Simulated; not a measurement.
# BaSbHSn, PBE: a self-consistent calculation at fixed positions

Program: an electronic-structure code (development build), plane waves with its own PAW datasets. The cell is a known structure type with other elements put in, at an estimated volume. It was generated, and needn't be a real material.

## Input

Lengths are in Å, energies in eV and positions fractional. Keys for the starting density, mixing and convergence are left out.

```yaml
crystal:
  lattice:
    - [4.775402, 0.0, 0.0]
    - [-2.387701, 4.13562, 0.0]
    - [0.0, 0.0, 5.549481]
  atoms:
    - { symbol: Ba, position: [0.0, 0.0, 0.0] }
    - { symbol: Sb, position: [0.6667, 0.3333, 0.5509] }
    - { symbol: H, position: [0.6667, 0.3333, 0.8737] }
    - { symbol: Sn, position: [0.3333, 0.6667, 0.4424] }
kpoints:
  mp_grid: { grid: [4, 4, 3], shift: [0.0, 0.0, 0.0] }
magnetization:
  spin_polarized: false
scf:
  occupations: { method: fermi_dirac, width: 0.0837 }
  lower_state_search: "off"
hamiltonian:
  pseudopotentials: { kind: paw }
  xc: pbe
basis:
  ecutwfc: 420
```

## Result

- Free energy: -18474.7713 eV per cell, -4618.6928 eV per atom (its zero depends on the PAW datasets)
- Energy extrapolated to zero smearing: -18474.7477 eV per cell
- Valence electrons: 40
- k-points at the start of the run: 17
- Spin: not polarised

Electrons near each atom are the smooth valence density's integral over a sphere (radii in Å: Ba 1.40, Sb 1.40, H 0.66, Sn 1.40). The spheres may overlap, only waves up to 11 Å⁻¹ are summed, and the values aren't ionic charges.

| Atom | Electrons |
|---|---|
| Ba 1 | 7.35 |
| Sb 2 | 13.24 |
| H 3 | 0.66 |
| Sn 4 | 12.34 |

Long-wave Fourier components of the smooth valence density, as its integral over the cell times exp(-iG·r), in electrons:

| h k l | d, Å | Re | Im |
|---|---|---|---|
| 0 0 1 | 5.550 | -15.3 | 0.41 |
| 0 1 0 | 4.136 | -5.72 | -1.36 |
| 1 0 0 | 4.136 | -5.72 | 1.36 |
| 1 -1 0 | 4.136 | -5.72 | -1.36 |
| 0 1 1 | 3.316 | 18.2 | 0.10 |
| 0 1 -1 | 3.316 | 6.64 | 0.43 |
| 1 0 1 | 3.316 | 6.64 | -0.43 |
| 1 0 -1 | 3.316 | 18.2 | -0.10 |
| 1 -1 1 | 3.316 | 18.2 | 0.10 |
| 1 -1 -1 | 3.316 | 6.65 | 0.43 |
| 0 0 2 | 2.775 | 15.2 | 0.60 |
| 1 1 0 | 2.388 | 16.2 | 0.00 |
| 2 -1 0 | 2.388 | 16.2 | 0.00 |
| 1 -2 0 | 2.388 | 16.2 | 0.00 |

This state isn't known to be the ground state.
